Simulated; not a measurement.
# P8V2, a composed functional: a self-consistent calculation at fixed positions

Program: an electronic-structure code (development build), plane waves with its own PAW datasets. The cell is disordered. It was generated, and needn't be a real material.

## Input

Lengths are in Å, energies in eV and positions fractional. Keys for the starting density, mixing and convergence are left out.

```yaml
crystal:
  lattice:
    - [6.688768, 0.441657, -0.258581]
    - [-0.592601, 5.542312, 0.805303]
    - [-0.701072, 0.343557, 4.784996]
  atoms:
    - { symbol: P, position: [0.975489, 0.367452, 0.507987] }
    - { symbol: P, position: [0.446205, 0.833052, 0.915618] }
    - { symbol: P, position: [0.813477, 0.991686, 0.371495] }
    - { symbol: P, position: [0.133147, 0.76207, 0.582742] }
    - { symbol: V, position: [0.140061, 0.164278, 0.091932] }
    - { symbol: V, position: [0.413338, 0.323143, 0.624018] }
    - { symbol: P, position: [0.815349, 0.876826, 0.899186] }
    - { symbol: P, position: [0.743318, 0.418468, 0.036868] }
    - { symbol: P, position: [0.139928, 0.657885, 0.112153] }
    - { symbol: P, position: [0.469797, 0.8241, 0.423698] }
kpoints:
  mp_grid: { grid: [3, 4, 4], shift: [0.5, 0.5, 0.5] }
magnetization:
  spin_polarized: false
scf:
  occupations: { method: gaussian, width: 0.0438 }
  lower_state_search: "off"
hamiltonian:
  pseudopotentials: { kind: paw }
  xc: { exchange: r2scan, correlation: pbesol }
basis:
  ecutwfc: 500
```

## Result

- Free energy: -11925.3503 eV per cell, -1192.5350 eV per atom (its zero depends on the PAW datasets)
- Energy extrapolated to zero smearing: -11925.3442 eV per cell
- Valence electrons: 66
- k-points at the start of the run: 24
- Spin: not polarised

Electrons near each atom are the smooth valence density's integral over a sphere (radii in Å: P 1.39, V 1.40). The spheres may overlap, only waves up to 11 Å⁻¹ are summed, and the values aren't ionic charges.

| Atom | Electrons |
|---|---|
| P 1 | 4.43 |
| P 2 | 4.61 |
| P 3 | 4.59 |
| P 4 | 4.63 |
| V 5 | 11.71 |
| V 6 | 11.59 |
| P 7 | 4.51 |
| P 8 | 4.29 |
| P 9 | 4.61 |
| P 10 | 4.57 |

Long-wave Fourier components of the smooth valence density, as its integral over the cell times exp(-iG·r), in electrons:

| h k l | d, Å | Re | Im |
|---|---|---|---|
| 1 0 0 | 6.602 | 1.94 | -11.1 |
| 0 1 0 | 5.486 | 3.09 | -8.15 |
| 0 0 1 | 4.652 | 1.27 | 0.29 |
| 1 -1 0 | 4.231 | 9.88 | 0.92 |
| 1 1 0 | 4.207 | -2.59 | -0.13 |
| 1 0 -1 | 4.154 | 8.09 | 9.39 |
| 0 1 1 | 4.014 | 5.67 | -4.40 |
| 1 -1 -1 | 3.689 | -2.23 | -0.46 |
| 1 0 1 | 3.528 | 8.23 | -9.40 |
| 2 0 0 | 3.301 | 2.40 | 0.66 |
| 1 1 1 | 3.219 | -11.3 | -12.0 |
| 0 1 -1 | 3.214 | 4.37 | 4.74 |
| 1 1 -1 | 3.031 | 7.97 | -12.1 |
| 2 0 -1 | 2.941 | 2.42 | -15.9 |

This state isn't known to be the ground state.
